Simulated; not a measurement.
# Ba4Ge2Se8, r2SCAN: a self-consistent calculation at fixed positions

Program: an electronic-structure code (development build), plane waves with its own PAW datasets. The cell is a slab in vacuum. It was generated, and needn't be a real material.

## Input

Lengths are in Å, energies in eV and positions fractional. Keys for the starting density, mixing and convergence are left out.

```yaml
crystal:
  lattice:
    - [11.491636, 0.0, 0.0]
    - [-2.717923, 9.919345, 0.0]
    - [0.0, 0.0, 15.529883]
  atoms:
    - { symbol: Ba, position: [0.144112, 0.993862, 0.178263] }
    - { symbol: Ba, position: [0.223638, 0.48961, 0.11773] }
    - { symbol: Ba, position: [0.468176, 0.14042, 0.028845] }
    - { symbol: Ba, position: [0.560887, 0.738188, 0.01831] }
    - { symbol: Ge, position: [0.546744, 0.429149, 0.217157] }
    - { symbol: Ge, position: [0.80481, 0.065572, 0.094745] }
    - { symbol: Se, position: [0.681565, 0.463547, 0.108] }
    - { symbol: Se, position: [0.659161, 0.02969, 0.188398] }
    - { symbol: Se, position: [0.896907, 0.845483, 0.074268] }
    - { symbol: Se, position: [0.356233, 0.847158, 0.098618] }
    - { symbol: Se, position: [0.502954, 0.644239, 0.221135] }
    - { symbol: Se, position: [0.00167, 0.646478, 0.205384] }
    - { symbol: Se, position: [0.36352, 0.236903, 0.215822] }
    - { symbol: Se, position: [0.977931, 0.241127, 0.095412] }
kpoints:
  mp_grid: { grid: [2, 2, 1], shift: [0.5, 0.5, 0.0] }
magnetization:
  spin_polarized: false
scf:
  occupations: { method: gaussian, width: 0.0175 }
  lower_state_search: "off"
hamiltonian:
  pseudopotentials: { kind: paw }
  xc: r2scan
basis:
  ecutwfc: 500
```

## Result

- Free energy: -76298.0254 eV per cell, -5449.8590 eV per atom (its zero depends on the PAW datasets)
- Energy extrapolated to zero smearing: -76298.0254 eV per cell
- Valence electrons: 196
- k-points at the start of the run: 2
- Spin: not polarised

Electrons near each atom are the smooth valence density's integral over a sphere (radii in Å: Ba 1.40, Ge 1.40, Se 1.40). The spheres may overlap, only waves up to 11 Å⁻¹ are summed, and the values aren't ionic charges.

| Atom | Electrons |
|---|---|
| Ba 1 | 7.30 |
| Ba 2 | 7.28 |
| Ba 3 | 7.30 |
| Ba 4 | 7.30 |
| Ge 5 | 12.91 |
| Ge 6 | 13.01 |
| Se 7 | 14.96 |
| Se 8 | 15.05 |
| Se 9 | 14.77 |
| Se 10 | 14.98 |
| Se 11 | 14.92 |
| Se 12 | 14.71 |
| Se 13 | 15.00 |
| Se 14 | 15.02 |

Long-wave Fourier components of the smooth valence density, as its integral over the cell times exp(-iG·r), in electrons:

| h k l | d, Å | Re | Im |
|---|---|---|---|
| 0 0 1 | 15.530 | 113 | -135 |
| 1 0 0 | 11.083 | -24.7 | 17.6 |
| 0 1 0 | 9.919 | 6.04 | 3.69 |
| 1 0 1 | 9.021 | 2.99 | 37.3 |
| 1 0 -1 | 9.021 | -11.2 | -3.12 |
| 1 -1 0 | 8.608 | 13.8 | 2.11 |
| 0 1 1 | 8.360 | 15.0 | 8.77 |
| 0 1 -1 | 8.360 | 15.8 | -1.46 |
| 0 0 2 | 7.765 | -24.7 | -122 |
| 1 -1 1 | 7.529 | -3.27 | -2.10 |
| 1 -1 -1 | 7.529 | 6.60 | 22.1 |
| 1 1 0 | 6.578 | 14.4 | 7.01 |
| 1 0 2 | 6.359 | 36.0 | 10.8 |
| 1 0 -2 | 6.359 | 4.48 | 12.3 |

This state isn't known to be the ground state.
